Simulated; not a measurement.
# Cu5Y, LDA: a self-consistent calculation at fixed positions

Program: an electronic-structure code (development build), plane waves with its own PAW datasets. The cell is a known structure type with other elements put in, then strained and with its atoms displaced. It was generated, and needn't be a real material.

## Input

Lengths are in Å, energies in eV and positions fractional. Keys for the starting density, mixing and convergence are left out.

```yaml
crystal:
  lattice:
    - [0.035654, 3.537595, 3.507871]
    - [3.55833, 0.049775, 3.49375]
    - [3.566614, 3.531758, 0.041491]
  atoms:
    - { symbol: Cu, position: [0.274174, 0.254131, 0.248315] }
    - { symbol: Cu, position: [0.630159, 0.645981, 0.614687] }
    - { symbol: Cu, position: [0.148383, 0.636228, 0.589456] }
    - { symbol: Cu, position: [0.600537, 0.647403, 0.158701] }
    - { symbol: Cu, position: [0.617115, 0.139234, 0.604588] }
    - { symbol: "Y", position: [0.017312, 0.998857, 0.008338] }
kpoints:
  mp_grid: { grid: [5, 5, 5], shift: [0.0, 0.5, 0.5] }
magnetization:
  spin_polarized: false
scf:
  occupations: { method: fermi_dirac }
  lower_state_search: "off"
hamiltonian:
  pseudopotentials: { kind: paw }
  xc: lda
basis:
  ecutwfc: 420
```

## Result

- Free energy: -36524.7271 eV per cell, -6087.4545 eV per atom (its zero depends on the PAW datasets)
- Energy extrapolated to zero smearing: -36524.6849 eV per cell
- Valence electrons: 106
- k-points at the start of the run: 63
- Spin: not polarised

Electrons near each atom are the smooth valence density's integral over a sphere (radii in Å: Cu 1.40, Y 1.40). The spheres may overlap, only waves up to 11 Å⁻¹ are summed, and the values aren't ionic charges.

| Atom | Electrons |
|---|---|
| Cu 1 | 18.32 |
| Cu 2 | 18.78 |
| Cu 3 | 18.90 |
| Cu 4 | 18.91 |
| Cu 5 | 18.83 |
| Y 6 | 8.91 |

Long-wave Fourier components of the smooth valence density, as its integral over the cell times exp(-iG·r), in electrons:

| h k l | d, Å | Re | Im |
|---|---|---|---|
| 1 1 1 | 4.103 | -13.2 | -7.83 |
| 1 0 0 | 4.049 | -22.1 | 2.47 |
| 0 0 1 | 4.039 | -22.9 | -0.99 |
| 0 1 0 | 4.026 | -13.3 | 9.50 |
| 0 1 1 | 3.544 | -3.24 | -0.80 |
| 1 0 1 | 3.509 | -6.32 | 1.36 |
| 1 1 0 | 3.480 | -7.54 | 1.96 |
| 1 1 2 | 2.509 | 17.6 | 8.71 |
| 1 2 1 | 2.493 | 16.6 | -5.35 |
| 2 1 1 | 2.491 | 16.6 | -0.38 |
| 1 -1 0 | 2.478 | 16.6 | 2.19 |
| 1 0 -1 | 2.474 | 18.7 | -4.61 |
| 0 1 -1 | 2.451 | 16.6 | -4.71 |
| 1 2 2 | 2.147 | 10.5 | -34.1 |

This state isn't known to be the ground state.
